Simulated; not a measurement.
# Se15Pt8, PBE: a self-consistent calculation at fixed positions

Program: an electronic-structure code (development build), plane waves with its own PAW datasets. The cell is a crystal's, with a point defect. It was generated, and needn't be a real material.

## Input

Lengths are in Å, energies in eV and positions fractional. Keys for the starting density, mixing and convergence are left out.

```yaml
crystal:
  lattice:
    - [7.642923, 0.016087, 0.003994]
    - [-3.80753, 6.612759, 0.006261]
    - [0.005391, 0.012869, 10.321231]
  atoms:
    - { symbol: Se, position: [0.194147, 0.334798, 0.110795] }
    - { symbol: Se, position: [0.158088, 0.320692, 0.632788] }
    - { symbol: Se, position: [0.186117, 0.836937, 0.112443] }
    - { symbol: Se, position: [0.174565, 0.81648, 0.633181] }
    - { symbol: Se, position: [0.662275, 0.360346, 0.124849] }
    - { symbol: Se, position: [0.686124, 0.339912, 0.61846] }
    - { symbol: Se, position: [0.670396, 0.790317, 0.120935] }
    - { symbol: Se, position: [0.61869, 0.818767, 0.6269] }
    - { symbol: Se, position: [0.335317, 0.16609, 0.354903] }
    - { symbol: Se, position: [0.326007, 0.684131, 0.381647] }
    - { symbol: Se, position: [0.312738, 0.648376, 0.850975] }
    - { symbol: Se, position: [0.813499, 0.13671, 0.375694] }
    - { symbol: Se, position: [0.828374, 0.135971, 0.870107] }
    - { symbol: Se, position: [0.807907, 0.646135, 0.396541] }
    - { symbol: Se, position: [0.808687, 0.655372, 0.867201] }
    - { symbol: Pt, position: [0.017319, 0.007627, 0.974038] }
    - { symbol: Pt, position: [0.995532, 0.011183, 0.477009] }
    - { symbol: Pt, position: [0.996922, 0.469895, 0.972872] }
    - { symbol: Pt, position: [0.024158, 0.530903, 0.504037] }
    - { symbol: Pt, position: [0.468916, 0.002953, 0.003063] }
    - { symbol: Pt, position: [0.478378, 0.979785, 0.508395] }
    - { symbol: Pt, position: [0.500697, 0.499002, 0.009595] }
    - { symbol: Pt, position: [0.512395, 0.498776, 0.497175] }
kpoints:
  mp_grid: { grid: [3, 3, 2], shift: [0.5, 0.5, 0.5] }
magnetization:
  spin_polarized: false
scf:
  occupations: { method: fermi_dirac }
  lower_state_search: "off"
hamiltonian:
  pseudopotentials: { kind: paw }
  xc: pbe
basis:
  ecutwfc: 420
```

## Result

- Free energy: -182221.8924 eV per cell, -7922.6910 eV per atom (its zero depends on the PAW datasets)
- Energy extrapolated to zero smearing: -182221.7283 eV per cell
- Valence electrons: 384
- k-points at the start of the run: 9
- Spin: not polarised

Electrons near each atom are the smooth valence density's integral over a sphere (radii in Å: Se 1.40, Pt 1.40). The spheres may overlap, only waves up to 11 Å⁻¹ are summed, and the values aren't ionic charges.

| Atom | Electrons |
|---|---|
| Se 1 | 15.14 |
| Se 2 | 14.88 |
| Se 3 | 15.18 |
| Se 4 | 15.17 |
| Se 5 | 15.02 |
| Se 6 | 14.97 |
| Se 7 | 15.00 |
| Se 8 | 15.04 |
| Se 9 | 14.89 |
| Se 10 | 15.19 |
| Se 11 | 14.89 |
| Se 12 | 15.05 |
| Se 13 | 15.07 |
| Se 14 | 15.31 |
| Se 15 | 14.94 |
| Pt 16 | 16.93 |
| Pt 17 | 16.99 |
| Pt 18 | 16.95 |
| Pt 19 | 17.19 |
| Pt 20 | 16.94 |
| Pt 21 | 17.23 |
| Pt 22 | 17.33 |
| Pt 23 | 17.16 |

Long-wave Fourier components of the smooth valence density, as its integral over the cell times exp(-iG·r), in electrons:

| h k l | d, Å | Re | Im |
|---|---|---|---|
| 0 0 1 | 10.321 | -11.3 | -1.87 |
| 1 0 0 | 6.631 | -2.14 | 3.37 |
| 0 1 0 | 6.621 | -12.1 | 17.6 |
| 1 -1 0 | 6.607 | -3.38 | 9.53 |
| 1 0 1 | 5.585 | -0.72 | 16.5 |
| 0 1 1 | 5.579 | -16.2 | -9.21 |
| 1 0 -1 | 5.574 | 11.9 | -11.3 |
| 0 1 -1 | 5.566 | 5.31 | 5.33 |
| 1 -1 -1 | 5.566 | 25.1 | 17.9 |
| 1 -1 1 | 5.564 | -9.34 | -12.1 |
| 0 0 2 | 5.161 | 115 | -4.97 |
| 1 0 2 | 4.077 | -15.0 | 23.3 |
| 0 1 2 | 4.075 | -8.87 | 8.10 |
| 1 0 -2 | 4.069 | 17.3 | -23.1 |

This state isn't known to be the ground state.
